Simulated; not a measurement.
# Be2Co2, PBE: a self-consistent calculation at fixed positions

Program: an electronic-structure code (development build), plane waves with its own PAW datasets. The cell is strained, with displaced atoms. It was generated, and needn't be a real material.

## Input

Lengths are in Å, energies in eV and positions fractional. Keys for the starting density, mixing and convergence are left out.

```yaml
crystal:
  lattice:
    - [5.198276, 0.050492, 0.050574]
    - [0.025246, 2.594386, 0.02343]
    - [0.025287, 0.02343, 2.560894]
  atoms:
    - { symbol: Be, position: [0.00672, 0.005935, 0.999464] }
    - { symbol: Be, position: [0.513641, 0.987308, 0.022834] }
    - { symbol: Co, position: [0.229479, 0.535273, 0.48406] }
    - { symbol: Co, position: [0.749399, 0.474528, 0.505413] }
kpoints:
  mp_grid: { grid: [4, 7, 7], shift: [0.5, 0.5, 0.5] }
magnetization:
  spin_polarized: false
scf:
  occupations: { method: fermi_dirac }
  lower_state_search: "off"
hamiltonian:
  pseudopotentials: { kind: paw }
  xc: pbe
basis:
  ecutwfc: 420
```

## Result

- Free energy: -10438.8296 eV per cell, -2609.7074 eV per atom (its zero depends on the PAW datasets)
- Energy extrapolated to zero smearing: -10438.7511 eV per cell
- Valence electrons: 38
- k-points at the start of the run: 98
- Spin: not polarised

Electrons near each atom are the smooth valence density's integral over a sphere (radii in Å: Be 1.31, Co 1.39). The spheres may overlap, only waves up to 11 Å⁻¹ are summed, and the values aren't ionic charges.

| Atom | Electrons |
|---|---|
| Be 1 | 2.88 |
| Be 2 | 2.62 |
| Co 3 | 17.25 |
| Co 4 | 17.29 |

Long-wave Fourier components of the smooth valence density, as its integral over the cell times exp(-iG·r), in electrons:

| h k l | d, Å | Re | Im |
|---|---|---|---|
| 1 0 0 | 5.197 | 1.92 | 0.19 |
| 2 0 0 | 2.598 | -22.0 | -3.21 |
| 0 1 0 | 2.594 | -21.9 | 0.73 |
| 0 0 1 | 2.560 | -22.2 | -0.83 |
| 1 1 0 | 2.339 | 2.79 | 0.08 |
| 1 0 1 | 2.314 | -2.75 | -0.22 |
| 1 -1 0 | 2.303 | -5.34 | -0.48 |
| 1 0 -1 | 2.279 | 0.11 | -0.03 |
| 2 1 0 | 1.853 | 17.7 | 1.79 |
| 2 0 1 | 1.842 | 17.1 | 2.84 |
| 0 1 1 | 1.839 | 17.5 | 0.04 |
| 2 -1 0 | 1.818 | 16.3 | 2.68 |
| 2 0 -1 | 1.806 | 17.2 | 1.71 |
| 0 1 -1 | 1.806 | 16.7 | -1.06 |

This state isn't known to be the ground state.
